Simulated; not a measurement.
# Yb2Se2, r2SCAN: a self-consistent calculation at fixed positions

Program: an electronic-structure code (development build), plane waves with its own PAW datasets. The cell matches entry 9008774 of the Crystallography Open Database, at 1.013 times its volume per atom.

## Input

Lengths are in Å, energies in eV and positions fractional. Keys for the starting density, mixing and convergence are left out.

```yaml
crystal:
  lattice:
    - [2.94630212, 2.94630212, 5.89260423]
    - [5.89260423, 2.94630212, 2.94630212]
    - [2.94630212, 5.89260423, 2.94630212]
  atoms:
    - { symbol: Yb, position: [0.0, 0.0, 0.0] }
    - { symbol: Yb, position: [0.5, 0.5, 0.5] }
    - { symbol: Se, position: [0.25, 0.25, 0.25] }
    - { symbol: Se, position: [0.75, 0.75, 0.75] }
kpoints:
  mp_grid: { grid: [5, 5, 5], shift: [0.0, 0.0, 0.0] }
magnetization:
  spin_polarized: false
scf:
  occupations: { method: fermi_dirac }
hamiltonian:
  pseudopotentials: { kind: paw }
  xc: r2scan
basis:
  ecutwfc: 500
```

## Result

- Free energy: -38577.0202 eV per cell, -9644.2551 eV per atom (its zero depends on the PAW datasets)
- Energy extrapolated to zero smearing: -38576.9645 eV per cell
- Valence electrons: 80
- k-points at the start of the run: 19
- Spin: not polarised

Electrons near each atom are the smooth valence density's integral over a sphere (radii in Å: Yb 1.40, Se 1.40). The spheres may overlap, only waves up to 11 Å⁻¹ are summed, and the values aren't ionic charges.

| Atom | Electrons |
|---|---|
| Yb 1 | 22.06 |
| Yb 2 | 22.06 |
| Se 3 | 15.19 |
| Se 4 | 15.19 |

Long-wave Fourier components of the smooth valence density, as its integral over the cell times exp(-iG·r), in electrons:

| h k l | d, Å | Re | Im |
|---|---|---|---|
| 2 2 2 | 3.402 | 11.6 | 0.00 |
| 0 1 1 | 3.402 | 11.6 | 0.00 |
| 1 0 1 | 3.402 | 11.6 | 0.00 |
| 1 1 0 | 3.402 | 11.6 | 0.00 |
| 1 1 2 | 2.946 | 54.3 | 0.00 |
| 2 1 1 | 2.946 | 54.3 | 0.00 |
| 1 2 1 | 2.946 | 54.3 | 0.00 |
| 3 2 3 | 2.083 | 41.1 | 0.00 |
| 3 3 2 | 2.083 | 41.1 | 0.00 |
| 2 3 3 | 2.083 | 41.1 | 0.00 |
| 1 0 -1 | 2.083 | 41.1 | 0.00 |
| 0 1 -1 | 2.083 | 41.1 | 0.00 |
| 1 -1 0 | 2.083 | 41.1 | 0.00 |
| 3 3 4 | 1.777 | 7.27 | 0.00 |

This state isn't known to be the ground state.
